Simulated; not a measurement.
# Zn7As8, r2SCAN: a self-consistent calculation at fixed positions

Program: an electronic-structure code (development build), plane waves with its own PAW datasets. The cell is a crystal's, with a point defect. It was generated, and needn't be a real material.

## Input

Lengths are in Å, energies in eV and positions fractional. Keys for the starting density, mixing and convergence are left out.

```yaml
crystal:
  lattice:
    - [5.697501, 3.064498, 0.046989]
    - [-3.981231, 6.445783, -0.088945]
    - [0.073204, -0.039938, 6.134054]
  atoms:
    - { symbol: Zn, position: [0.179225, 0.229118, 0.99275] }
    - { symbol: Zn, position: [0.139017, 0.775643, 0.052774] }
    - { symbol: Zn, position: [0.695921, 0.986654, 0.978097] }
    - { symbol: Zn, position: [0.702231, 0.503671, 0.984012] }
    - { symbol: Zn, position: [0.332178, 0.996327, 0.501966] }
    - { symbol: Zn, position: [0.882955, 0.264727, 0.524267] }
    - { symbol: Zn, position: [0.813297, 0.727631, 0.442154] }
    - { symbol: As, position: [0.227589, 0.246601, 0.411362] }
    - { symbol: As, position: [0.166761, 0.737192, 0.404816] }
    - { symbol: As, position: [0.642661, 0.003453, 0.341835] }
    - { symbol: As, position: [0.640654, 0.510486, 0.401402] }
    - { symbol: As, position: [0.321705, 0.018077, 0.924467] }
    - { symbol: As, position: [0.35363, 0.531315, 0.876537] }
    - { symbol: As, position: [0.862235, 0.260414, 0.897441] }
    - { symbol: As, position: [0.841512, 0.774335, 0.84302] }
kpoints:
  mp_grid: { grid: [3, 3, 3], shift: [0.0, 0.5, 0.5] }
magnetization:
  spin_polarized: false
scf:
  occupations: { method: gaussian, width: 0.0522 }
  lower_state_search: "off"
hamiltonian:
  pseudopotentials: { kind: paw }
  xc: r2scan
basis:
  ecutwfc: 500
```

## Result

- Free energy: -62187.8387 eV per cell, -4145.8559 eV per atom (its zero depends on the PAW datasets)
- Energy extrapolated to zero smearing: -62187.8339 eV per cell
- Valence electrons: 204
- k-points at the start of the run: 14
- Spin: not polarised

Electrons near each atom are the smooth valence density's integral over a sphere (radii in Å: Zn 1.40, As 1.40). The spheres may overlap, only waves up to 11 Å⁻¹ are summed, and the values aren't ionic charges.

| Atom | Electrons |
|---|---|
| Zn 1 | 12.25 |
| Zn 2 | 11.78 |
| Zn 3 | 12.02 |
| Zn 4 | 11.63 |
| Zn 5 | 11.98 |
| Zn 6 | 11.42 |
| Zn 7 | 12.13 |
| As 8 | 14.13 |
| As 9 | 14.26 |
| As 10 | 14.23 |
| As 11 | 14.33 |
| As 12 | 14.63 |
| As 13 | 13.83 |
| As 14 | 14.55 |
| As 15 | 14.48 |

Long-wave Fourier components of the smooth valence density, as its integral over the cell times exp(-iG·r), in electrons:

| h k l | d, Å | Re | Im |
|---|---|---|---|
| 0 1 0 | 7.561 | 12.4 | 2.92 |
| 1 0 0 | 6.457 | 5.44 | 5.04 |
| 0 0 1 | 6.132 | 9.86 | -1.40 |
| 1 -1 0 | 5.061 | 4.11 | -13.3 |
| 0 1 -1 | 4.817 | -3.94 | 2.17 |
| 1 1 0 | 4.772 | -9.79 | -13.3 |
| 0 1 1 | 4.711 | 7.04 | -6.29 |
| 1 0 1 | 4.476 | -1.07 | 4.97 |
| 1 0 -1 | 4.417 | 5.33 | -7.73 |
| 1 -1 1 | 3.954 | -4.40 | 13.2 |
| 1 -1 -1 | 3.855 | 10.4 | 3.31 |
| 0 2 0 | 3.781 | -8.87 | -5.09 |
| 1 1 -1 | 3.774 | 2.44 | 1.45 |
| 1 1 1 | 3.758 | 14.6 | 10.2 |

This state isn't known to be the ground state.
